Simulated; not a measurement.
# Zn2Al4O8, PBEsol: a self-consistent calculation at fixed positions

Program: an electronic-structure code (development build), plane waves with its own PAW datasets. The cell matches entry 9013642 of the Crystallography Open Database, at 0.965 times its volume per atom.

## Input

Lengths are in Å, energies in eV and positions fractional. Keys for the starting density, mixing and convergence are left out.

```yaml
crystal:
  lattice:
    - [0.0, 3.99501633, 3.99501633]
    - [3.99501633, 0.0, 3.99501633]
    - [3.99501633, 3.99501633, 0.0]
  atoms:
    - { symbol: Zn, position: [0.125, 0.125, 0.125] }
    - { symbol: Zn, position: [0.875, 0.875, 0.875] }
    - { symbol: Al, position: [0.5, 0.5, 0.5] }
    - { symbol: Al, position: [0.0, 0.5, 0.5] }
    - { symbol: Al, position: [0.5, 0.5, 0.0] }
    - { symbol: Al, position: [0.5, 0.0, 0.5] }
    - { symbol: O, position: [0.2644, 0.2644, 0.2644] }
    - { symbol: O, position: [0.2932, 0.7356, 0.7356] }
    - { symbol: O, position: [0.2644, 0.2644, 0.7068] }
    - { symbol: O, position: [0.7356, 0.2932, 0.7356] }
    - { symbol: O, position: [0.7068, 0.2644, 0.2644] }
    - { symbol: O, position: [0.7356, 0.7356, 0.7356] }
    - { symbol: O, position: [0.2644, 0.7068, 0.2644] }
    - { symbol: O, position: [0.7356, 0.7356, 0.2932] }
kpoints:
  mp_grid: { grid: [4, 4, 4], shift: [0.0, 0.0, 0.0] }
magnetization:
  spin_polarized: false
scf:
  occupations: { method: fermi_dirac }
  lower_state_search: "off"
hamiltonian:
  pseudopotentials: { kind: paw }
  xc: pbesol
basis:
  ecutwfc: 420
```

## Result

- Free energy: -13163.8560 eV per cell, -940.2754 eV per atom (its zero depends on the PAW datasets)
- Energy extrapolated to zero smearing: -13163.8560 eV per cell
- Valence electrons: 84
- k-points at the start of the run: 8
- Spin: not polarised

Electrons near each atom are the smooth valence density's integral over a sphere (radii in Å: Zn 1.40, Al 1.40, O 0.95). The spheres may overlap, only waves up to 11 Å⁻¹ are summed, and the values aren't ionic charges.

| Atom | Electrons |
|---|---|
| Zn 1 | 12.07 |
| Zn 2 | 12.07 |
| Al 3 | 4.15 |
| Al 4 | 4.15 |
| Al 5 | 4.15 |
| Al 6 | 4.15 |
| O 7 | 5.88 |
| O 8 | 5.88 |
| O 9 | 5.88 |
| O 10 | 5.88 |
| O 11 | 5.88 |
| O 12 | 5.88 |
| O 13 | 5.88 |
| O 14 | 5.88 |

Long-wave Fourier components of the smooth valence density, as its integral over the cell times exp(-iG·r), in electrons:

| h k l | d, Å | Re | Im |
|---|---|---|---|
| 0 0 1 | 4.613 | 5.53 | 0.00 |
| 0 1 0 | 4.613 | 5.53 | 0.00 |
| 1 0 0 | 4.613 | 5.53 | 0.00 |
| 1 1 1 | 4.613 | -5.53 | 0.00 |
| 0 1 -1 | 2.825 | 17.4 | 0.00 |
| 1 0 -1 | 2.825 | 17.4 | 0.00 |
| 1 1 2 | 2.825 | -17.4 | 0.00 |
| 1 -1 0 | 2.825 | 17.4 | 0.00 |
| 1 2 1 | 2.825 | -17.4 | 0.00 |
| 2 1 1 | 2.825 | -17.4 | 0.00 |
| 1 1 -1 | 2.409 | 9.23 | 0.00 |
| 1 2 0 | 2.409 | -9.23 | 0.00 |
| 2 1 0 | 2.409 | -9.23 | 0.00 |
| 2 2 1 | 2.409 | -9.23 | 0.00 |

This state isn't known to be the ground state.
